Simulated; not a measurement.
# NS2Cl6Sb, HSE06: a self-consistent calculation at fixed positions

Program: an electronic-structure code (development build), plane waves with its own PAW datasets. The cell is strained, with displaced atoms. It was generated, and needn't be a real material.

## Input

Lengths are in Å, energies in eV and positions fractional. Keys for the starting density, mixing and convergence are left out.

```yaml
crystal:
  lattice:
    - [0.101321, 0.258284, 7.253028]
    - [4.620937, -3.785504, 3.547455]
    - [4.529927, 3.797525, -3.41419]
  atoms:
    - { symbol: "N", position: [0.998819, 0.50242, 0.508436] }
    - { symbol: S, position: [0.187604, 0.318595, 0.681579] }
    - { symbol: S, position: [0.830206, 0.681169, 0.325693] }
    - { symbol: Cl, position: [0.297116, 0.705606, 0.292127] }
    - { symbol: Cl, position: [0.703215, 0.29159, 0.706587] }
    - { symbol: Sb, position: [0.001686, 0.998023, 0.001892] }
    - { symbol: Cl, position: [0.243958, 0.174996, 0.18038] }
    - { symbol: Cl, position: [0.236918, 0.825162, 0.823186] }
    - { symbol: Cl, position: [0.760101, 0.181693, 0.175349] }
    - { symbol: Cl, position: [0.763436, 0.817852, 0.831631] }
kpoints:
  mp_grid: { grid: [2, 2, 2], shift: [0, 0, 0] }
magnetization:
  spin_polarized: false
scf:
  occupations: { method: fermi_dirac }
hamiltonian:
  pseudopotentials: { kind: paw }
  xc: hse06
basis:
  ecutwfc: 420
```

## Result

The hybrid ran on the mesh above. Its free energy and density were then corrected to a 3×3×3 mesh, by adding the change that a PBE run showed between the two meshes.

- Free energy: -15160.6280 eV per cell, -1516.0628 eV per atom (its zero depends on the PAW datasets)
- Valence electrons: 74
- k-points at the start of the run: 8
- Spin: not polarised

Electrons near each atom are the smooth valence density's integral over a sphere (radii in Å: N 1.02, S 1.32, Cl 1.28, Sb 1.40). The spheres may overlap, only waves up to 11 Å⁻¹ are summed, and the values aren't ionic charges.

| Atom | Electrons |
|---|---|
| N 1 | 5.74 |
| S 2 | 6.16 |
| S 3 | 6.14 |
| Cl 4 | 6.28 |
| Cl 5 | 6.27 |
| Sb 6 | 13.32 |
| Cl 7 | 6.23 |
| Cl 8 | 6.26 |
| Cl 9 | 6.26 |
| Cl 10 | 6.23 |

Long-wave Fourier components of the smooth valence density, as its integral over the cell times exp(-iG·r), in electrons:

| h k l | d, Å | Re | Im |
|---|---|---|---|
| 0 0 1 | 5.950 | 11.6 | -0.02 |
| 0 1 0 | 5.944 | 11.3 | 0.19 |
| 1 1 0 | 5.755 | 11.1 | 0.52 |
| 1 0 -1 | 5.598 | 11.1 | 0.09 |
| 1 0 0 | 5.516 | 18.7 | -0.32 |
| 1 1 -1 | 5.131 | 18.5 | 0.21 |
| 0 1 1 | 4.574 | 20.9 | -0.12 |
| 0 1 -1 | 3.913 | 20.2 | 0.57 |
| 2 1 -1 | 3.618 | 11.1 | -0.35 |
| 1 1 1 | 3.561 | 13.0 | -0.33 |
| 1 -1 -1 | 3.483 | 12.7 | -0.14 |
| 1 2 0 | 3.448 | 13.0 | -0.47 |
| 1 0 -2 | 3.382 | 13.1 | 0.83 |
| 1 0 1 | 3.328 | 2.95 | 0.17 |

This state isn't known to be the ground state.
